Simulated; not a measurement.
# S4Tm2Ni2, revPBE: a self-consistent calculation at fixed positions

Program: an electronic-structure code (development build), plane waves with its own PAW datasets. The cell is a known structure type with other elements put in, then strained and with its atoms displaced. It was generated, and needn't be a real material.

## Input

Lengths are in Å, energies in eV and positions fractional. Keys for the starting density, mixing and convergence are left out.

```yaml
crystal:
  lattice:
    - [4.405224, -0.025154, -0.004585]
    - [-0.025154, 4.233972, -0.121659]
    - [-0.009205, -0.244225, 7.997246]
  atoms:
    - { symbol: S, position: [0.781763, 0.162524, 0.53542] }
    - { symbol: S, position: [0.252116, 0.831078, 0.544465] }
    - { symbol: S, position: [0.281349, 0.239721, 0.120509] }
    - { symbol: S, position: [0.678051, 0.633096, 0.843371] }
    - { symbol: Tm, position: [0.234214, 0.298161, 0.798464] }
    - { symbol: Tm, position: [0.740228, 0.722554, 0.195497] }
    - { symbol: Ni, position: [0.257051, 0.201278, 0.37907] }
    - { symbol: Ni, position: [0.765948, 0.671033, 0.583397] }
kpoints:
  mp_grid: { grid: [4, 4, 3], shift: [0.0, 0.0, 0.5] }
magnetization:
  spin_polarized: false
scf:
  occupations: { method: fermi_dirac }
  lower_state_search: "off"
hamiltonian:
  pseudopotentials: { kind: paw }
  xc: revpbe
basis:
  ecutwfc: 420
```

## Result

- Free energy: -41151.3529 eV per cell, -5143.9191 eV per atom (its zero depends on the PAW datasets)
- Energy extrapolated to zero smearing: -41150.9349 eV per cell
- Valence electrons: 106
- k-points at the start of the run: 26
- Spin: not polarised

Electrons near each atom are the smooth valence density's integral over a sphere (radii in Å: S 1.32, Tm 1.40, Ni 1.38). The spheres may overlap, only waves up to 11 Å⁻¹ are summed, and the values aren't ionic charges.

| Atom | Electrons |
|---|---|
| S 1 | 5.61 |
| S 2 | 5.61 |
| S 3 | 5.53 |
| S 4 | 5.60 |
| Tm 5 | 20.99 |
| Tm 6 | 20.75 |
| Ni 7 | 17.97 |
| Ni 8 | 18.38 |

Long-wave Fourier components of the smooth valence density, as its integral over the cell times exp(-iG·r), in electrons:

| h k l | d, Å | Re | Im |
|---|---|---|---|
| 0 0 1 | 7.987 | -17.2 | 0.50 |
| 1 0 0 | 4.405 | -0.36 | -0.48 |
| 0 1 0 | 4.228 | -9.86 | -1.58 |
| 0 0 2 | 3.994 | -15.1 | -2.87 |
| 1 0 -1 | 3.862 | -13.5 | -5.36 |
| 1 0 1 | 3.853 | 7.92 | 1.07 |
| 0 1 -1 | 3.832 | -15.7 | 8.80 |
| 0 1 1 | 3.648 | 6.81 | -11.4 |
| 1 -1 0 | 3.068 | 55.9 | -8.91 |
| 1 1 0 | 3.033 | -55.7 | -11.9 |
| 0 1 -2 | 2.993 | -31.6 | -0.98 |
| 1 0 -2 | 2.963 | -38.0 | 6.83 |
| 1 0 2 | 2.955 | 39.8 | 4.69 |
| 1 -1 1 | 2.905 | -8.99 | 5.08 |

This state isn't known to be the ground state.
